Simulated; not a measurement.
# Sb2Na2Ti2O, PBE: a self-consistent calculation at fixed positions

Program: an electronic-structure code (development build), plane waves with its own PAW datasets. The cell is disordered. It was generated, and needn't be a real material.

## Input

Lengths are in Å, energies in eV and positions fractional. Keys for the starting density, mixing and convergence are left out.

```yaml
crystal:
  lattice:
    - [4.481327, -0.151865, 0.86205]
    - [0.109147, 5.470475, 0.133802]
    - [0.219963, 0.483281, 6.051933]
  atoms:
    - { symbol: Sb, position: [0.910601, 0.956725, 0.805488] }
    - { symbol: Sb, position: [0.470432, 0.726076, 0.164177] }
    - { symbol: Na, position: [0.315823, 0.292125, 0.484201] }
    - { symbol: Na, position: [0.884215, 0.079529, 0.250457] }
    - { symbol: Ti, position: [0.83862, 0.446536, 0.858097] }
    - { symbol: Ti, position: [0.46241, 0.768133, 0.623508] }
    - { symbol: O, position: [0.011282, 0.700523, 0.095447] }
kpoints:
  mp_grid: { grid: [4, 4, 3], shift: [0.0, 0.0, 0.0] }
magnetization:
  spin_polarized: false
scf:
  occupations: { method: fermi_dirac }
  lower_state_search: "off"
hamiltonian:
  pseudopotentials: { kind: paw }
  xc: pbe
basis:
  ecutwfc: 420
```

## Result

- Free energy: -21505.1216 eV per cell, -3072.1602 eV per atom (its zero depends on the PAW datasets)
- Energy extrapolated to zero smearing: -21505.0088 eV per cell
- Valence electrons: 78
- k-points at the start of the run: 26
- Spin: not polarised

Electrons near each atom are the smooth valence density's integral over a sphere (radii in Å: Sb 1.40, Na 1.40, Ti 1.40, O 0.95). The spheres may overlap, only waves up to 11 Å⁻¹ are summed, and the values aren't ionic charges.

| Atom | Electrons |
|---|---|
| Sb 1 | 13.40 |
| Sb 2 | 13.22 |
| Na 3 | 8.48 |
| Na 4 | 8.46 |
| Ti 5 | 10.75 |
| Ti 6 | 10.77 |
| O 7 | 5.59 |

Long-wave Fourier components of the smooth valence density, as its integral over the cell times exp(-iG·r), in electrons:

| h k l | d, Å | Re | Im |
|---|---|---|---|
| 0 0 1 | 5.889 | 6.50 | 4.35 |
| 0 1 0 | 5.440 | 4.94 | 16.1 |
| 1 0 0 | 4.451 | 2.12 | 7.43 |
| 0 1 1 | 4.234 | -1.42 | 9.74 |
| 1 0 1 | 4.007 | 6.30 | 20.9 |
| 0 1 -1 | 3.795 | -3.53 | 9.27 |
| 1 -1 0 | 3.502 | 7.74 | 16.4 |
| 1 1 0 | 3.390 | 9.27 | -7.00 |
| 1 1 1 | 3.297 | 7.97 | -4.88 |
| 1 0 -1 | 3.222 | 18.6 | 6.24 |
| 1 -1 1 | 3.160 | 1.06 | -4.52 |
| 0 0 2 | 2.945 | -10.8 | -5.01 |
| 1 -1 -1 | 2.880 | -14.3 | -4.76 |
| 1 0 2 | 2.755 | -18.7 | 3.23 |

This state isn't known to be the ground state.
